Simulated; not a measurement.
# Sr4Tl2As2, a composed functional: a self-consistent calculation at fixed positions

Program: an electronic-structure code (development build), plane waves with its own PAW datasets. The cell is a known structure type with other elements put in, then strained and with its atoms displaced. It was generated, and needn't be a real material.

## Input

Lengths are in Å, energies in eV and positions fractional. Keys for the starting density, mixing and convergence are left out.

```yaml
crystal:
  lattice:
    - [4.97965, 4.30162, -0.029199]
    - [4.769477, -4.050611, -0.089931]
    - [0.075761, -0.046126, -6.063571]
  atoms:
    - { symbol: Sr, position: [0.664803, 0.960123, 0.735456] }
    - { symbol: Sr, position: [0.332688, 0.048969, 0.204582] }
    - { symbol: Sr, position: [0.985892, 0.685506, 0.273672] }
    - { symbol: Sr, position: [0.035112, 0.295477, 0.774594] }
    - { symbol: Tl, position: [0.520997, 0.499357, 0.996751] }
    - { symbol: Tl, position: [0.461004, 0.479887, 0.479125] }
    - { symbol: As, position: [0.207255, 0.781825, 0.764824] }
    - { symbol: As, position: [0.797074, 0.196103, 0.23703] }
kpoints:
  mp_grid: { grid: [3, 3, 3], shift: [0.0, 0.0, 0.0] }
magnetization:
  spin_polarized: false
scf:
  occupations: { method: tetrahedron }
  lower_state_search: "off"
hamiltonian:
  pseudopotentials: { kind: paw }
  xc: { exchange: { pbe: 0.51, rpw86: 0.49 }, correlation: pbesol }
basis:
  ecutwfc: 420
```

## Result

- Free energy: -47041.0203 eV per cell, -5880.1275 eV per atom (its zero depends on the PAW datasets)
- Valence electrons: 96
- k-points at the start of the run: 14
- Spin: not polarised

Electrons near each atom are the smooth valence density's integral over a sphere (radii in Å: Sr 1.40, Tl 1.40, As 1.40). The spheres may overlap, only waves up to 11 Å⁻¹ are summed, and the values aren't ionic charges.

| Atom | Electrons |
|---|---|
| Sr 1 | 8.03 |
| Sr 2 | 8.05 |
| Sr 3 | 8.03 |
| Sr 4 | 8.04 |
| Tl 5 | 11.39 |
| Tl 6 | 11.37 |
| As 7 | 14.03 |
| As 8 | 14.03 |

Long-wave Fourier components of the smooth valence density, as its integral over the cell times exp(-iG·r), in electrons:

| h k l | d, Å | Re | Im |
|---|---|---|---|
| 1 0 0 | 6.502 | -6.49 | -2.47 |
| 0 1 0 | 6.181 | -4.83 | -1.68 |
| 0 0 1 | 6.062 | 4.02 | -0.93 |
| 1 1 0 | 4.869 | 28.0 | 4.04 |
| 1 0 1 | 4.444 | 14.1 | 1.33 |
| 1 0 -1 | 4.424 | -14.6 | 0.65 |
| 0 1 1 | 4.389 | -13.6 | -0.76 |
| 0 1 -1 | 4.269 | 16.8 | -1.59 |
| 1 -1 0 | 4.172 | -7.53 | 1.71 |
| 1 1 1 | 3.844 | 4.15 | -8.17 |
| 1 1 -1 | 3.750 | -0.63 | -6.12 |
| 1 -1 -1 | 3.462 | 6.97 | -1.39 |
| 1 -1 1 | 3.411 | -9.93 | -3.23 |
| 2 0 0 | 3.251 | 0.46 | 0.74 |

This state isn't known to be the ground state.
